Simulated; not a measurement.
# PrCd, PBE: a self-consistent calculation at fixed positions

Program: an electronic-structure code (development build), plane waves with its own PAW datasets. The cell is a known structure type with other elements put in, at an estimated volume. It was generated, and needn't be a real material.

## Input

Lengths are in Å, energies in eV and positions fractional. Keys for the starting density, mixing and convergence are left out.

```yaml
crystal:
  lattice:
    - [3.901334, 0.0, 0.0]
    - [0.0, 3.901334, 0.0]
    - [0.0, 0.0, 3.901334]
  atoms:
    - { symbol: Pr, position: [0.5, 0.5, 0.5] }
    - { symbol: Cd, position: [0.0, 0.0, 0.0] }
kpoints:
  mp_grid: { grid: [5, 5, 5], shift: [0.0, 0.0, 0.0] }
magnetization:
  spin_polarized: false
scf:
  occupations: { method: fermi_dirac, width: 0.0148 }
  lower_state_search: "off"
hamiltonian:
  pseudopotentials: { kind: paw }
  xc: pbe
basis:
  ecutwfc: 420
```

## Result

- Free energy: -15188.5771 eV per cell, -7594.2886 eV per atom (its zero depends on the PAW datasets)
- Energy extrapolated to zero smearing: -15188.5632 eV per cell
- Valence electrons: 33
- k-points at the start of the run: 10
- Spin: not polarised

Electrons near each atom are the smooth valence density's integral over a sphere (radii in Å: Pr 1.40, Cd 1.40). The spheres may overlap, only waves up to 11 Å⁻¹ are summed, and the values aren't ionic charges.

| Atom | Electrons |
|---|---|
| Pr 1 | 10.37 |
| Cd 2 | 18.77 |

Long-wave Fourier components of the smooth valence density, as its integral over the cell times exp(-iG·r), in electrons:

| h k l | d, Å | Re | Im |
|---|---|---|---|
| 0 0 1 | 3.901 | 8.08 | 0.00 |
| 0 1 0 | 3.901 | 8.08 | 0.00 |
| 1 0 0 | 3.901 | 8.08 | 0.00 |
| 0 1 1 | 2.759 | 17.6 | 0.00 |
| 0 1 -1 | 2.759 | 17.6 | 0.00 |
| 1 0 1 | 2.759 | 17.6 | 0.00 |
| 1 0 -1 | 2.759 | 17.6 | 0.00 |
| 1 1 0 | 2.759 | 17.6 | 0.00 |
| 1 -1 0 | 2.759 | 17.6 | 0.00 |
| 1 1 1 | 2.252 | 7.03 | 0.00 |
| 1 1 -1 | 2.252 | 7.03 | 0.00 |
| 1 -1 1 | 2.252 | 7.03 | 0.00 |
| 1 -1 -1 | 2.252 | 7.03 | 0.00 |
| 0 0 2 | 1.951 | 11.2 | 0.00 |

This state isn't known to be the ground state.
